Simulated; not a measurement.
# Ag4As6Br2, r2SCAN: a self-consistent calculation at fixed positions

Program: an electronic-structure code (development build), plane waves with its own PAW datasets. The cell is a known structure type with other elements put in, at an estimated volume. It was generated, and needn't be a real material.

## Input

Lengths are in Å, energies in eV and positions fractional. Keys for the starting density, mixing and convergence are left out.

```yaml
crystal:
  lattice:
    - [4.120652, 4.678626, 0.0]
    - [4.120652, -4.678626, 0.0]
    - [1.556578, 0.0, -7.789923]
  atoms:
    - { symbol: Ag, position: [0.153, 0.847, 0.0] }
    - { symbol: Ag, position: [0.847, 0.153, 0.5] }
    - { symbol: Ag, position: [0.644, 0.36, 0.914] }
    - { symbol: Ag, position: [0.36, 0.644, 0.414] }
    - { symbol: As, position: [0.168, 0.074, 0.683] }
    - { symbol: As, position: [0.074, 0.168, 0.183] }
    - { symbol: As, position: [0.032, 0.452, 0.961] }
    - { symbol: As, position: [0.452, 0.032, 0.461] }
    - { symbol: As, position: [0.417, 0.323, 0.243] }
    - { symbol: As, position: [0.323, 0.417, 0.743] }
    - { symbol: Br, position: [0.623, 0.883, 0.96] }
    - { symbol: Br, position: [0.883, 0.623, 0.46] }
kpoints:
  mp_grid: { grid: [3, 3, 3], shift: [0.5, 0.5, 0.0] }
magnetization:
  spin_polarized: false
scf:
  occupations: { method: fermi_dirac }
  lower_state_search: "off"
hamiltonian:
  pseudopotentials: { kind: paw }
  xc: r2scan
basis:
  ecutwfc: 500
```

## Result

- Free energy: -65188.7067 eV per cell, -5432.3922 eV per atom (its zero depends on the PAW datasets)
- Energy extrapolated to zero smearing: -65188.5938 eV per cell
- Valence electrons: 180
- k-points at the start of the run: 10
- Spin: not polarised

Electrons near each atom are the smooth valence density's integral over a sphere (radii in Å: Ag 1.40, As 1.40, Br 1.40). The spheres may overlap, only waves up to 11 Å⁻¹ are summed, and the values aren't ionic charges.

| Atom | Electrons |
|---|---|
| Ag 1 | 17.99 |
| Ag 2 | 17.99 |
| Ag 3 | 18.01 |
| Ag 4 | 18.01 |
| As 5 | 14.09 |
| As 6 | 14.09 |
| As 7 | 14.21 |
| As 8 | 14.21 |
| As 9 | 14.11 |
| As 10 | 14.11 |
| Br 11 | 6.02 |
| Br 12 | 6.02 |

Long-wave Fourier components of the smooth valence density, as its integral over the cell times exp(-iG·r), in electrons:

| h k l | d, Å | Re | Im |
|---|---|---|---|
| 0 1 0 | 6.116 | -0.37 | -34.7 |
| 1 0 0 | 6.116 | -0.37 | -34.7 |
| 0 1 1 | 5.200 | -15.4 | -3.83 |
| 1 0 1 | 5.200 | 15.4 | 3.83 |
| 1 -1 0 | 4.679 | 1.31 | 0.00 |
| 0 1 -1 | 4.498 | -21.5 | 6.01 |
| 1 0 -1 | 4.498 | 21.5 | -6.01 |
| 1 1 0 | 4.041 | 27.2 | -2.77 |
| 1 -1 1 | 4.011 | 8.98 | -28.9 |
| 1 -1 -1 | 4.011 | -8.98 | -28.9 |
| 0 0 2 | 3.895 | 32.6 | 21.6 |
| 0 1 2 | 3.531 | 0.03 | -0.73 |
| 1 0 2 | 3.531 | 0.03 | -0.73 |
| 1 1 2 | 3.127 | 3.38 | 1.05 |

This state isn't known to be the ground state.
